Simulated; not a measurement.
# SnCs2I6, PBE: a self-consistent calculation at fixed positions

Program: an electronic-structure code (development build), plane waves with its own PAW datasets. The cell is a slab in vacuum. It was generated, and needn't be a real material.

## Input

Lengths are in Å, energies in eV and positions fractional. Keys for the starting density, mixing and convergence are left out.

```yaml
crystal:
  lattice:
    - [8.212646, 0.0, 0.0]
    - [4.107365, -7.110047, 0.0]
    - [0.0, 0.0, 22.04838122]
  atoms:
    - { symbol: Sn, position: [0.288518, 0.284927, 0.61448417] }
    - { symbol: Cs, position: [0.286944, 0.295616, 0.38718829] }
    - { symbol: Cs, position: [0.95633, 0.961264, 0.54002475] }
    - { symbol: I, position: [0.801393, 0.273249, 0.38599908] }
    - { symbol: I, position: [0.447467, 0.470971, 0.53814591] }
    - { symbol: I, position: [0.45184, 0.982596, 0.54519089] }
    - { symbol: I, position: [0.800312, 0.788476, 0.38839986] }
    - { symbol: I, position: [0.273607, 0.787134, 0.38551583] }
    - { symbol: I, position: [0.954011, 0.463184, 0.53678215] }
kpoints:
  mp_grid: { grid: [3, 3, 1], shift: [0.0, 0.0, 0.0] }
magnetization:
  spin_polarized: false
scf:
  occupations: { method: gaussian, width: 0.1431 }
  lower_state_search: "off"
hamiltonian:
  pseudopotentials: { kind: paw }
  xc: pbe
efield:
  axis: 3
  dipole_correction: true
basis:
  ecutwfc: 420
```

## Result

- Free energy: -62449.1177 eV per cell, -6938.7909 eV per atom (its zero depends on the PAW datasets)
- Energy extrapolated to zero smearing: -62449.0826 eV per cell
- Valence electrons: 134
- k-points at the start of the run: 5
- Spin: not polarised

Electrons near each atom are the smooth valence density's integral over a sphere (radii in Å: Sn 1.40, Cs 1.40, I 1.40). The spheres may overlap, only waves up to 11 Å⁻¹ are summed, and the values aren't ionic charges.

| Atom | Electrons |
|---|---|
| Sn 1 | 12.13 |
| Cs 2 | 6.67 |
| Cs 3 | 6.67 |
| I 4 | 14.96 |
| I 5 | 15.07 |
| I 6 | 15.15 |
| I 7 | 14.96 |
| I 8 | 14.95 |
| I 9 | 15.08 |

Long-wave Fourier components of the smooth valence density, as its integral over the cell times exp(-iG·r), in electrons:

| h k l | d, Å | Re | Im |
|---|---|---|---|
| 0 0 1 | 22.048 | -113 | -14.9 |
| 0 0 2 | 11.024 | 60.0 | 15.8 |
| 0 0 3 | 7.349 | -3.48 | 1.83 |
| 1 1 0 | 7.112 | -10.1 | 1.67 |
| 1 0 0 | 7.111 | -4.89 | -8.10 |
| 0 1 0 | 7.110 | -7.76 | -7.05 |
| 1 1 1 | 6.769 | 5.73 | -16.3 |
| 1 1 -1 | 6.769 | 12.9 | 14.8 |
| 1 0 1 | 6.768 | 18.5 | -1.66 |
| 1 0 -1 | 6.768 | -8.22 | 14.7 |
| 0 1 1 | 6.767 | 21.3 | 0.97 |
| 0 1 -1 | 6.767 | -5.80 | 10.7 |
| 1 1 2 | 5.976 | -2.47 | 22.1 |
| 1 1 -2 | 5.976 | -12.0 | -24.8 |

This state isn't known to be the ground state.
